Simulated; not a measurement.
# I4Pd3Ca3Pb3, PBE: a self-consistent calculation at fixed positions

Program: an electronic-structure code (development build), plane waves with its own PAW datasets. The cell is a stack of two films. It was generated, and needn't be a real material.

## Input

Lengths are in Å, energies in eV and positions fractional. Keys for the starting density, mixing and convergence are left out.

```yaml
crystal:
  lattice:
    - [4.158389, 0.098659, -0.093313]
    - [0.213287, 8.830059, -0.020315]
    - [-0.252134, -0.025391, 11.361578]
  atoms:
    - { symbol: I, position: [0.611376, 0.925321, 0.277586] }
    - { symbol: I, position: [0.447553, 0.446965, 0.354405] }
    - { symbol: I, position: [0.742679, 0.176738, 0.151249] }
    - { symbol: I, position: [0.859405, 0.679259, 0.052538] }
    - { symbol: Pd, position: [0.518425, 0.312797, 0.72522] }
    - { symbol: Pd, position: [0.539734, 0.821567, 0.55414] }
    - { symbol: Ca, position: [0.135617, 0.447756, 0.891412] }
    - { symbol: Ca, position: [0.138638, 0.558077, 0.614894] }
    - { symbol: Ca, position: [0.150335, 0.033316, 0.674387] }
    - { symbol: Pb, position: [0.623376, 0.099245, 0.911264] }
    - { symbol: Pb, position: [0.577038, 0.686175, 0.769458] }
    - { symbol: Pb, position: [0.539373, 0.216082, 0.50782] }
    - { symbol: Pd, position: [0.058401, 0.851316, 0.906675] }
kpoints:
  mp_grid: { grid: [4, 2, 2], shift: [0.0, 0.5, 0.0] }
magnetization:
  spin_polarized: false
scf:
  occupations: { method: fermi_dirac }
  lower_state_search: "off"
hamiltonian:
  pseudopotentials: { kind: paw }
  xc: pbe
basis:
  ecutwfc: 420
```

## Result

- Free energy: -92142.4516 eV per cell, -7087.8809 eV per atom (its zero depends on the PAW datasets)
- Energy extrapolated to zero smearing: -92142.3457 eV per cell
- Valence electrons: 194
- k-points at the start of the run: 8
- Spin: not polarised

Electrons near each atom are the smooth valence density's integral over a sphere (radii in Å: I 1.40, Pd 1.40, Ca 1.40, Pb 1.40). The spheres may overlap, only waves up to 11 Å⁻¹ are summed, and the values aren't ionic charges.

| Atom | Electrons |
|---|---|
| I 1 | 15.06 |
| I 2 | 15.11 |
| I 3 | 15.10 |
| I 4 | 15.20 |
| Pd 5 | 17.34 |
| Pd 6 | 17.16 |
| Ca 7 | 8.47 |
| Ca 8 | 8.52 |
| Ca 9 | 8.46 |
| Pb 10 | 12.05 |
| Pb 11 | 12.16 |
| Pb 12 | 12.10 |
| Pd 13 | 17.31 |

Long-wave Fourier components of the smooth valence density, as its integral over the cell times exp(-iG·r), in electrons:

| h k l | d, Å | Re | Im |
|---|---|---|---|
| 0 0 1 | 11.353 | 3.07 | 26.6 |
| 0 1 0 | 8.822 | 10.3 | 5.77 |
| 0 1 -1 | 6.976 | 14.1 | 16.1 |
| 0 1 1 | 6.956 | 1.13 | 3.75 |
| 0 0 2 | 5.676 | -4.19 | 1.31 |
| 0 1 -2 | 4.780 | 5.63 | 19.6 |
| 0 1 2 | 4.767 | 0.22 | 11.8 |
| 0 2 0 | 4.411 | -17.2 | 9.41 |
| 1 0 0 | 4.152 | -40.8 | 23.8 |
| 0 2 -1 | 4.116 | -3.37 | -4.50 |
| 0 2 1 | 4.108 | -6.06 | -33.6 |
| 1 0 -1 | 3.956 | 21.0 | 13.7 |
| 1 0 1 | 3.844 | 62.6 | 17.8 |
| 1 1 0 | 3.828 | -1.26 | 40.3 |

This state isn't known to be the ground state.
